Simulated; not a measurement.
# Pb3Tm, PBE: a self-consistent calculation at fixed positions

Program: an electronic-structure code (development build), plane waves with its own PAW datasets. The cell is a known structure type with other elements put in, at an estimated volume. It was generated, and needn't be a real material.

## Input

Lengths are in Å, energies in eV and positions fractional. Keys for the starting density, mixing and convergence are left out.

```yaml
crystal:
  lattice:
    - [4.726383, 0.0, 0.0]
    - [0.0, 4.726383, 0.0]
    - [0.0, 0.0, 4.726383]
  atoms:
    - { symbol: Pb, position: [0.0, 0.5, 0.5] }
    - { symbol: Pb, position: [0.5, 0.0, 0.5] }
    - { symbol: Pb, position: [0.5, 0.5, 0.0] }
    - { symbol: Tm, position: [0.0, 0.0, 0.0] }
kpoints:
  mp_grid: { grid: [4, 4, 4], shift: [0.5, 0.5, 0.5] }
magnetization:
  spin_polarized: false
scf:
  occupations: { method: fermi_dirac }
  lower_state_search: "off"
hamiltonian:
  pseudopotentials: { kind: paw }
  xc: pbe
basis:
  ecutwfc: 420
```

## Result

- Free energy: -48631.8856 eV per cell, -12157.9714 eV per atom (its zero depends on the PAW datasets)
- Energy extrapolated to zero smearing: -48631.7256 eV per cell
- Valence electrons: 65
- k-points at the start of the run: 4
- Spin: not polarised

Electrons near each atom are the smooth valence density's integral over a sphere (radii in Å: Pb 1.40, Tm 1.40). The spheres may overlap, only waves up to 11 Å⁻¹ are summed, and the values aren't ionic charges.

| Atom | Electrons |
|---|---|
| Pb 1 | 12.12 |
| Pb 2 | 12.12 |
| Pb 3 | 12.12 |
| Tm 4 | 20.90 |

Long-wave Fourier components of the smooth valence density, as its integral over the cell times exp(-iG·r), in electrons:

| h k l | d, Å | Re | Im |
|---|---|---|---|
| 0 0 1 | 4.726 | 8.64 | 0.00 |
| 0 1 0 | 4.726 | 8.64 | 0.00 |
| 1 0 0 | 4.726 | 8.64 | 0.00 |
| 0 1 1 | 3.342 | 8.36 | 0.00 |
| 0 1 -1 | 3.342 | 8.36 | 0.00 |
| 1 0 1 | 3.342 | 8.36 | 0.00 |
| 1 0 -1 | 3.342 | 8.36 | 0.00 |
| 1 1 0 | 3.342 | 8.36 | 0.00 |
| 1 -1 0 | 3.342 | 8.36 | 0.00 |
| 1 1 1 | 2.729 | 35.0 | 0.00 |
| 1 1 -1 | 2.729 | 35.0 | 0.00 |
| 1 -1 1 | 2.729 | 35.0 | 0.00 |
| 1 -1 -1 | 2.729 | 35.0 | 0.00 |
| 0 0 2 | 2.363 | 30.1 | 0.00 |

This state isn't known to be the ground state.
